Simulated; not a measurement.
# P2Cs2Mn2, B3LYP: a self-consistent calculation at fixed positions

Program: an electronic-structure code (development build), plane waves with its own PAW datasets. The cell is strained, with displaced atoms. It was generated, and needn't be a real material.

## Input

Lengths are in Å, energies in eV and positions fractional. Keys for the starting density, mixing and convergence are left out.

```yaml
crystal:
  lattice:
    - [4.205574, 0.021825, -0.24943]
    - [0.021825, 4.237076, -0.005796]
    - [-0.509176, -0.011831, 8.861681]
  atoms:
    - { symbol: P, position: [0.980368, 0.526598, 0.151268], spin: 0.0 }
    - { symbol: P, position: [0.534375, 0.030567, 0.856239], spin: 0.0 }
    - { symbol: Cs, position: [0.005759, 0.495646, 0.655175], spin: 0.0 }
    - { symbol: Cs, position: [0.508164, 0.977519, 0.358256], spin: 0.0 }
    - { symbol: Mn, position: [0.977301, 0.993821, 0.997624], spin: 4.5 }
    - { symbol: Mn, position: [0.494609, 0.46768, 0.002688], spin: -4.5 }
kpoints:
  mp_grid: { grid: [4, 4, 2], shift: [0, 0, 0] }
magnetization:
  spin_polarized: true
scf:
  occupations: { method: fermi_dirac }
hamiltonian:
  pseudopotentials: { kind: paw }
  xc: b3lyp
basis:
  ecutwfc: 420
```

## Result

- Free energy: -20705.0366 eV per cell, -3450.8394 eV per atom (its zero depends on the PAW datasets)
- Energy extrapolated to zero smearing: -20705.0366 eV per cell
- Valence electrons: 58
- k-points at the start of the run: 20
- Spin: collinear
- Total spin moment of the cell: about 0.0 μB

Electrons near each atom are the smooth valence density's integral over a sphere (radii in Å: P 1.39, Cs 1.40, Mn 1.40). The spheres may overlap, only waves up to 11 Å⁻¹ are summed, and the values aren't ionic charges. The spin moments are the program's own, from other spheres that don't overlap.

| Atom | Electrons | Spin moment, μB |
|---|---|---|
| P 1 | 4.71 | 0.01 |
| P 2 | 4.91 | 0.00 |
| Cs 3 | 6.72 | 0.00 |
| Cs 4 | 6.72 | 0.00 |
| Mn 5 | 14.44 | 3.62 |
| Mn 6 | 14.35 | -3.78 |

Long-wave Fourier components of the smooth valence density, as the integral over the cell of the density times exp(-iG·r), in electrons:

| h k l | d, Å | Re | Im |
|---|---|---|---|
| 0 0 1 | 8.816 | 24.9 | 0.22 |
| 0 0 2 | 4.408 | 19.7 | 0.31 |
| 0 1 0 | 4.237 | 0.19 | -1.52 |
| 1 0 0 | 4.184 | -0.06 | 2.50 |
| 1 0 -1 | 3.963 | 0.03 | -1.12 |
| 0 1 -1 | 3.821 | -1.29 | -0.23 |
| 0 1 1 | 3.816 | 1.44 | -4.39 |
| 1 0 1 | 3.620 | 0.14 | 4.40 |
| 1 0 -2 | 3.228 | -0.30 | 11.0 |
| 0 1 -2 | 3.057 | 0.78 | -12.0 |
| 0 1 2 | 3.052 | 1.01 | 8.37 |
| 1 1 0 | 2.992 | 10.6 | 4.95 |
| 1 -1 0 | 2.962 | 11.0 | -0.42 |
| 0 0 3 | 2.939 | 22.6 | -0.49 |

This state isn't known to be the ground state.
